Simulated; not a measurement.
# EuHgF3, r2SCAN: a self-consistent calculation at fixed positions

Program: an electronic-structure code (development build), plane waves with its own PAW datasets. The cell is a crystal's, with a point defect. It was generated, and needn't be a real material.

## Input

Lengths are in Å, energies in eV and positions fractional. Keys for the starting density, mixing and convergence are left out.

```yaml
crystal:
  lattice:
    - [4.364336, 0.035771, -0.102747]
    - [0.035771, 4.303067, 0.004162]
    - [-0.102747, 0.004162, 4.241924]
  atoms:
    - { symbol: Eu, position: [0.012143, 0.997894, 0.044774] }
    - { symbol: Hg, position: [0.47024, 0.535434, 0.498774] }
    - { symbol: F, position: [0.977717, 0.49463, 0.465467] }
    - { symbol: F, position: [0.508737, 0.013724, 0.476056] }
    - { symbol: F, position: [0.462679, 0.478025, 0.002159] }
kpoints:
  mp_grid: { grid: [4, 4, 4], shift: [0.0, 0.5, 0.0] }
magnetization:
  spin_polarized: false
scf:
  occupations: { method: fermi_dirac, width: 0.0748 }
  lower_state_search: standard
hamiltonian:
  pseudopotentials: { kind: paw }
  xc: r2scan
basis:
  ecutwfc: 500
```

## Result

- Free energy: -25030.1635 eV per cell, -5006.0327 eV per atom (its zero depends on the PAW datasets)
- Energy extrapolated to zero smearing: -25030.1007 eV per cell
- Valence electrons: 58
- k-points at the start of the run: 32
- Spin: not polarised

Electrons near each atom are the smooth valence density's integral over a sphere (radii in Å: Eu 1.40, Hg 1.40, F 0.96). The spheres may overlap, only waves up to 11 Å⁻¹ are summed, and the values aren't ionic charges.

| Atom | Electrons |
|---|---|
| Eu 1 | 14.69 |
| Hg 2 | 18.92 |
| F 3 | 6.75 |
| F 4 | 6.76 |
| F 5 | 6.76 |

Long-wave Fourier components of the smooth valence density, as its integral over the cell times exp(-iG·r), in electrons:

| h k l | d, Å | Re | Im |
|---|---|---|---|
| 1 0 0 | 4.360 | -9.25 | -4.14 |
| 0 1 0 | 4.303 | -9.15 | 2.02 |
| 0 0 1 | 4.238 | -9.84 | -5.90 |
| 1 0 -1 | 3.114 | 17.1 | 2.29 |
| 1 1 0 | 3.088 | 17.0 | 0.77 |
| 1 -1 0 | 3.038 | 15.9 | 3.94 |
| 0 1 1 | 3.023 | 16.2 | -5.00 |
| 0 1 -1 | 3.016 | 16.3 | -0.56 |
| 1 0 1 | 2.969 | 16.3 | -3.59 |
| 1 1 -1 | 2.535 | 11.7 | 2.50 |
| 1 -1 -1 | 2.511 | 13.0 | -3.20 |
| 1 1 1 | 2.459 | 11.1 | 1.17 |
| 1 -1 1 | 2.429 | 12.1 | -4.23 |
| 2 0 0 | 2.180 | 27.6 | 4.94 |

This state isn't known to be the ground state.
